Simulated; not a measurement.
# Co2Na2Li4, PBE with spin-orbit coupling: a self-consistent calculation at fixed positions

Program: an electronic-structure code (development build), plane waves with its own PAW datasets. The cell is a known structure type with other elements put in, at an estimated volume. It was generated, and needn't be a real material.

## Input

Lengths are in Å, energies in eV and positions fractional. Keys for the starting density, mixing and convergence are left out.

```yaml
crystal:
  lattice:
    - [0.0, 3.69885071, 0.0]
    - [3.69885071, 0.0, 0.0]
    - [3.69885071, 3.69885071, -5.4039886]
  atoms:
    - { symbol: Co, position: [0.5, 0.5, 0.0], spin: 3, spin_axis: [0.4918, 0.4918, -0.71852] }
    - { symbol: Co, position: [0.5, 0.5, 0.5], spin: -3, spin_axis: [0.4918, 0.4918, -0.71852] }
    - { symbol: Na, position: [0.0, 0.0, 0.0] }
    - { symbol: Na, position: [0.0, 0.0, 0.5] }
    - { symbol: Li, position: [0.25, 0.75, 0.25] }
    - { symbol: Li, position: [0.25, 0.75, 0.75] }
    - { symbol: Li, position: [0.75, 0.25, 0.25] }
    - { symbol: Li, position: [0.75, 0.25, 0.75] }
kpoints:
  mp_grid: { grid: [6, 6, 4], shift: [0.5, 0.5, 0.0] }
magnetization:
  noncollinear: true
  spin_orbit: true
scf:
  occupations: { method: cold, width: 0.034 }
hamiltonian:
  pseudopotentials: { kind: paw_fr }
  xc: pbe
basis:
  ecutwfc: 420
```

## Result

- Free energy: -14034.2595 eV per cell, -1754.2824 eV per atom (its zero depends on the PAW datasets)
- Energy extrapolated to zero smearing: -14034.2595 eV per cell
- Valence electrons: 64
- k-points at the start of the run: 45
- Spin: spinor wavefunctions
- Total spin moment of the cell: about (0.0, 0.0, 0.0) μB

Electrons near each atom are the smooth valence density's integral over a sphere (radii in Å: Co 1.39, Na 1.40, Li 1.40). The spheres may overlap, only waves up to 11 Å⁻¹ are summed, and the values aren't ionic charges. The spin moments are the program's own, under a smooth weight round each atom that overlaps its neighbours', so an atom can show some of a neighbour's spin and they needn't add up to the total.

| Atom | Electrons | Spin moment (x, y, z), μB |
|---|---|---|
| Co 1 | 16.94 | 0.05, 0.05, -0.11 |
| Co 2 | 16.94 | -0.05, -0.05, 0.11 |
| Na 3 | 9.07 | 0.00, 0.00, 0.00 |
| Na 4 | 9.07 | 0.00, 0.00, 0.00 |
| Li 5 | 3.70 | 0.00, 0.00, 0.00 |
| Li 6 | 3.70 | 0.00, 0.00, 0.00 |
| Li 7 | 3.70 | 0.00, 0.00, 0.00 |
| Li 8 | 3.70 | 0.00, 0.00, 0.00 |

Long-wave Fourier components of the smooth valence density, as its integral over the cell times exp(-iG·r), in electrons:

| h k l | d, Å | Re | Im |
|---|---|---|---|
| 0 1 0 | 3.052 | -12.2 | 0.00 |
| 0 1 2 | 3.052 | -12.2 | 0.00 |
| 1 0 0 | 3.052 | -12.2 | 0.00 |
| 1 0 2 | 3.052 | -12.2 | 0.00 |
| 0 0 2 | 2.702 | 29.5 | 0.00 |
| 1 1 2 | 2.615 | 28.9 | 0.00 |
| 1 -1 0 | 2.615 | 28.9 | 0.00 |
| 1 1 0 | 1.879 | 33.9 | 0.00 |
| 1 1 4 | 1.879 | 33.9 | 0.00 |
| 1 -1 2 | 1.879 | 33.9 | 0.00 |
| 1 -1 -2 | 1.879 | 33.9 | 0.00 |
| 0 2 2 | 1.849 | 33.5 | 0.00 |
| 2 0 2 | 1.849 | 33.5 | 0.00 |
| 0 1 4 | 1.619 | -6.83 | 0.00 |

This state isn't known to be the ground state.
